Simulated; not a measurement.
# Ga4Sr4Sn4, PBE: a self-consistent calculation at fixed positions

Program: an electronic-structure code (development build), plane waves with its own PAW datasets. The cell is strained, with displaced atoms. It was generated, and needn't be a real material.

## Input

Lengths are in Å, energies in eV and positions fractional. Keys for the starting density, mixing and convergence are left out.

```yaml
crystal:
  lattice:
    - [4.615661, -0.018393, 0.021269]
    - [-2.323759, 3.969211, -0.031528]
    - [0.087206, -0.098919, 18.783246]
  atoms:
    - { symbol: Ga, position: [0.310735, 0.676119, 0.163921] }
    - { symbol: Ga, position: [0.646539, 0.264382, 0.648075] }
    - { symbol: Ga, position: [0.372082, 0.68714, 0.348479] }
    - { symbol: Ga, position: [0.611682, 0.337806, 0.823764] }
    - { symbol: Sr, position: [0.020844, 0.027084, 0.991159] }
    - { symbol: Sr, position: [0.956999, 0.991098, 0.496864] }
    - { symbol: Sn, position: [0.368237, 0.669434, 0.615736] }
    - { symbol: Sn, position: [0.623277, 0.356837, 0.116843] }
    - { symbol: Sn, position: [0.341547, 0.674015, 0.889838] }
    - { symbol: Sn, position: [0.723955, 0.350025, 0.375937] }
    - { symbol: Sr, position: [0.029206, 0.069092, 0.242523] }
    - { symbol: Sr, position: [0.028666, 0.051741, 0.768245] }
kpoints:
  mp_grid: { grid: [5, 5, 1], shift: [0.5, 0.0, 0.5] }
magnetization:
  spin_polarized: false
scf:
  occupations: { method: fermi_dirac }
  lower_state_search: "off"
hamiltonian:
  pseudopotentials: { kind: paw }
  xc: pbe
basis:
  ecutwfc: 420
```

## Result

- Free energy: -53410.3243 eV per cell, -4450.8604 eV per atom (its zero depends on the PAW datasets)
- Energy extrapolated to zero smearing: -53410.2725 eV per cell
- Valence electrons: 148
- k-points at the start of the run: 13
- Spin: not polarised

Electrons near each atom are the smooth valence density's integral over a sphere (radii in Å: Ga 1.40, Sr 1.40, Sn 1.40). The spheres may overlap, only waves up to 11 Å⁻¹ are summed, and the values aren't ionic charges.

| Atom | Electrons |
|---|---|
| Ga 1 | 11.99 |
| Ga 2 | 11.97 |
| Ga 3 | 11.97 |
| Ga 4 | 12.05 |
| Sr 5 | 8.03 |
| Sr 6 | 8.01 |
| Sn 7 | 12.35 |
| Sn 8 | 12.31 |
| Sn 9 | 12.33 |
| Sn 10 | 12.37 |
| Sr 11 | 8.14 |
| Sr 12 | 8.19 |

Long-wave Fourier components of the smooth valence density, as its integral over the cell times exp(-iG·r), in electrons:

| h k l | d, Å | Re | Im |
|---|---|---|---|
| 0 0 1 | 18.782 | -0.45 | -0.34 |
| 0 0 2 | 9.391 | -15.3 | 1.30 |
| 0 0 3 | 6.261 | -2.66 | 1.33 |
| 0 0 4 | 4.696 | -42.8 | -2.43 |
| 1 -1 0 | 4.002 | -12.7 | 5.11 |
| 1 0 0 | 3.974 | -22.6 | -2.41 |
| 0 1 0 | 3.960 | -13.5 | -3.78 |
| 1 -1 1 | 3.924 | 12.8 | -3.11 |
| 1 -1 -1 | 3.903 | 0.27 | -7.89 |
| 1 0 1 | 3.890 | -4.75 | -12.6 |
| 1 0 -1 | 3.886 | 5.25 | -3.17 |
| 0 1 -1 | 3.883 | -10.3 | -4.16 |
| 0 1 1 | 3.866 | 7.50 | 4.15 |
| 0 0 5 | 3.756 | 14.3 | 6.39 |

This state isn't known to be the ground state.
